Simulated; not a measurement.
# CoO3Y2, r2SCAN: a self-consistent calculation at fixed positions

Program: an electronic-structure code (development build), plane waves with its own PAW datasets. The cell is a known structure type with other elements put in, then strained and with its atoms displaced. It was generated, and needn't be a real material.

## Input

Lengths are in Å, energies in eV and positions fractional. Keys for the starting density, mixing and convergence are left out.

```yaml
crystal:
  lattice:
    - [2.477227, 2.326473, -0.04455]
    - [2.486734, -2.336555, -0.015465]
    - [1.709952, 0.06529, -10.703361]
  atoms:
    - { symbol: Co, position: [0.650974, 0.700624, 0.484158] }
    - { symbol: O, position: [0.162597, 0.194483, 0.507527] }
    - { symbol: O, position: [0.821884, 0.924442, 0.327519] }
    - { symbol: "Y", position: [0.321309, 0.390182, 0.253004] }
    - { symbol: "Y", position: [0.159179, 0.133499, 0.747672] }
    - { symbol: O, position: [0.663916, 0.807553, 0.645601] }
kpoints:
  mp_grid: { grid: [5, 5, 2], shift: [0.5, 0.5, 0.5] }
magnetization:
  spin_polarized: false
scf:
  occupations: { method: fermi_dirac }
  lower_state_search: "off"
hamiltonian:
  pseudopotentials: { kind: paw }
  xc: r2scan
basis:
  ecutwfc: 500
```

## Result

- Free energy: -14556.5536 eV per cell, -2426.0923 eV per atom (its zero depends on the PAW datasets)
- Energy extrapolated to zero smearing: -14556.4619 eV per cell
- Valence electrons: 57
- k-points at the start of the run: 25
- Spin: not polarised

Electrons near each atom are the smooth valence density's integral over a sphere (radii in Å: Co 1.39, O 0.95, Y 1.40). The spheres may overlap, only waves up to 11 Å⁻¹ are summed, and the values aren't ionic charges.

| Atom | Electrons |
|---|---|
| Co 1 | 16.86 |
| O 2 | 5.48 |
| O 3 | 5.69 |
| Y 4 | 8.74 |
| Y 5 | 8.75 |
| O 6 | 5.66 |

Long-wave Fourier components of the smooth valence density, as its integral over the cell times exp(-iG·r), in electrons:

| h k l | d, Å | Re | Im |
|---|---|---|---|
| 0 0 1 | 10.681 | -29.0 | -1.89 |
| 0 0 2 | 5.341 | -0.28 | 1.79 |
| 0 0 3 | 3.560 | -7.42 | -0.79 |
| 0 1 0 | 3.386 | 3.02 | 6.71 |
| 1 0 0 | 3.365 | -4.94 | 4.91 |
| 0 1 1 | 3.333 | -0.26 | -5.14 |
| 1 0 1 | 3.332 | 7.11 | -8.14 |
| 0 1 -1 | 3.131 | -0.97 | -17.0 |
| 1 0 -1 | 3.100 | 4.04 | -12.8 |
| 1 0 2 | 3.024 | -7.83 | 13.9 |
| 0 1 2 | 3.011 | -4.80 | 12.8 |
| 0 1 -2 | 2.729 | -3.84 | 11.1 |
| 1 0 -2 | 2.698 | -3.73 | 9.06 |
| 0 0 4 | 2.670 | 19.1 | 1.97 |

This state isn't known to be the ground state.
